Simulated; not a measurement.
# TiRb2Cl6, revPBE +U: a self-consistent calculation at fixed positions

Program: an electronic-structure code (development build), plane waves with its own PAW datasets. The cell is strained, with displaced atoms. It was generated, and needn't be a real material.

## Input

Lengths are in Å, energies in eV and positions fractional. Keys for the starting density, mixing and convergence are left out.

```yaml
crystal:
  lattice:
    - [0.025641, 4.910954, 5.021115]
    - [4.485563, 0.099928, 4.946828]
    - [4.670957, 5.022061, -0.085466]
  atoms:
    - { symbol: Ti, position: [0.014658, 0.994919, 0.98763] }
    - { symbol: Rb, position: [0.237647, 0.268982, 0.268164] }
    - { symbol: Rb, position: [0.771868, 0.739668, 0.738259] }
    - { symbol: Cl, position: [0.784225, 0.228833, 0.233755] }
    - { symbol: Cl, position: [0.22656, 0.774127, 0.249775] }
    - { symbol: Cl, position: [0.232114, 0.776986, 0.772674] }
    - { symbol: Cl, position: [0.755715, 0.236588, 0.761963] }
    - { symbol: Cl, position: [0.235493, 0.257883, 0.748177] }
    - { symbol: Cl, position: [0.746507, 0.772542, 0.244463] }
kpoints:
  mp_grid: { grid: [3, 4, 3], shift: [0.5, 0.0, 0.0] }
magnetization:
  spin_polarized: true
scf:
  occupations: { method: fermi_dirac, width: 0.0211 }
hamiltonian:
  pseudopotentials: { kind: paw }
  xc: revpbe
  hubbard:
    projectors: atomic
    sites: [{ species: Ti, l: d, u_eff: 5.24 }]
    double_counting: amf
basis:
  ecutwfc: 420
```

## Result

- Free energy: -15555.1269 eV per cell, -1728.3474 eV per atom (its zero depends on the PAW datasets)
- Energy extrapolated to zero smearing: -15555.1269 eV per cell
- Valence electrons: 72
- k-points at the start of the run: 19
- Spin: collinear, with every site's spin moment under 0.01 μB

Electrons near each atom are the smooth valence density's integral over a sphere (radii in Å: Ti 1.40, Rb 1.40, Cl 1.28). The spheres may overlap, only waves up to 11 Å⁻¹ are summed, and the values aren't ionic charges.

| Atom | Electrons |
|---|---|
| Ti 1 | 11.58 |
| Rb 2 | 7.47 |
| Rb 3 | 7.48 |
| Cl 4 | 6.33 |
| Cl 5 | 6.28 |
| Cl 6 | 6.46 |
| Cl 7 | 6.27 |
| Cl 8 | 6.26 |
| Cl 9 | 6.25 |

Eigenvalues of the Hubbard occupation matrices (spin up; spin down):

- Ti 1 3d: 0.18 0.32 0.33 0.51 0.60; 0.18 0.32 0.33 0.51 0.60

Long-wave Fourier components of the smooth valence density, as its integral over the cell times exp(-iG·r), in electrons:

| h k l | d, Å | Re | Im |
|---|---|---|---|
| 0 0 1 | 5.722 | 10.7 | 0.65 |
| 1 1 1 | 5.587 | 13.2 | -0.12 |
| 1 0 0 | 5.541 | 14.7 | -0.84 |
| 0 1 0 | 5.425 | 12.2 | 0.12 |
| 1 1 0 | 5.024 | 7.54 | 0.08 |
| 1 0 1 | 4.913 | 7.54 | 0.41 |
| 0 1 1 | 4.560 | 8.03 | 0.49 |
| 0 1 -1 | 3.515 | 9.46 | 0.56 |
| 2 1 1 | 3.511 | 9.22 | -3.56 |
| 1 0 -1 | 3.434 | 9.27 | -0.72 |
| 1 1 2 | 3.419 | 9.29 | 1.21 |
| 1 2 1 | 3.322 | 9.26 | 0.78 |
| 1 -1 0 | 3.271 | 9.27 | -0.24 |
| 1 1 -1 | 3.039 | 8.91 | -1.00 |

This state isn't known to be the ground state.
